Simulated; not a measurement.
# Ge4Hf4, a composed functional: a self-consistent calculation at fixed positions

Program: an electronic-structure code (development build), plane waves with its own PAW datasets. The cell is a known structure type with other elements put in, at an estimated volume. It was generated, and needn't be a real material.

## Input

Lengths are in Å, energies in eV and positions fractional. Keys for the starting density, mixing and convergence are left out.

```yaml
crystal:
  lattice:
    - [5.26199, 0.0, 0.0]
    - [0.0, 5.26199, 0.0]
    - [0.0, 0.0, 5.26199]
  atoms:
    - { symbol: Ge, position: [0.845, 0.845, 0.845] }
    - { symbol: Ge, position: [0.655, 0.155, 0.345] }
    - { symbol: Ge, position: [0.345, 0.655, 0.155] }
    - { symbol: Ge, position: [0.155, 0.345, 0.655] }
    - { symbol: Hf, position: [0.155, 0.155, 0.155] }
    - { symbol: Hf, position: [0.345, 0.845, 0.655] }
    - { symbol: Hf, position: [0.655, 0.345, 0.845] }
    - { symbol: Hf, position: [0.845, 0.655, 0.345] }
kpoints:
  mp_grid: { grid: [2, 2, 2], shift: [0, 0, 0] }
magnetization:
  spin_polarized: false
scf:
  occupations: { method: fermi_dirac }
hamiltonian:
  pseudopotentials: { kind: paw }
  xc:
    exchange: pbe
    correlation: pbe
    exx: { coeff: 0.246, omega: 0.167 }
basis:
  ecutwfc: 420
```

## Result

The hybrid ran on the mesh above. Its free energy and density were then corrected to a 4×4×4 mesh, by adding the change that a PBE run showed between the two meshes.

- Free energy: -80073.5540 eV per cell, -10009.1943 eV per atom (its zero depends on the PAW datasets)
- Valence electrons: 160
- k-points at the start of the run: 4
- Spin: not polarised

Electrons near each atom are the smooth valence density's integral over a sphere (radii in Å: Ge 1.40, Hf 1.40). The spheres may overlap, only waves up to 11 Å⁻¹ are summed, and the values aren't ionic charges.

| Atom | Electrons |
|---|---|
| Ge 1 | 13.15 |
| Ge 2 | 13.15 |
| Ge 3 | 13.15 |
| Ge 4 | 13.15 |
| Hf 5 | 23.99 |
| Hf 6 | 23.99 |
| Hf 7 | 23.99 |
| Hf 8 | 23.99 |

Long-wave Fourier components of the smooth valence density, as the integral over the cell of the density times exp(-iG·r), in electrons:

| h k l | d, Å | Re | Im |
|---|---|---|---|
| 0 1 1 | 3.721 | 0.00 | -16.5 |
| 0 1 -1 | 3.721 | 0.00 | -16.5 |
| 1 0 1 | 3.721 | 0.00 | -16.5 |
| 1 0 -1 | 3.721 | 0.00 | 16.5 |
| 1 1 0 | 3.721 | 0.00 | -16.5 |
| 1 -1 0 | 3.721 | 0.00 | -16.5 |
| 1 1 1 | 3.038 | 19.3 | 17.4 |
| 1 1 -1 | 3.038 | 19.3 | -17.4 |
| 1 -1 1 | 3.038 | 19.3 | -17.4 |
| 1 -1 -1 | 3.038 | 19.3 | 17.4 |
| 0 0 2 | 2.631 | -36.3 | 0.00 |
| 0 2 0 | 2.631 | -36.3 | 0.00 |
| 2 0 0 | 2.631 | -36.3 | 0.00 |
| 0 1 2 | 2.353 | 0.00 | -12.6 |

This state isn't known to be the ground state.
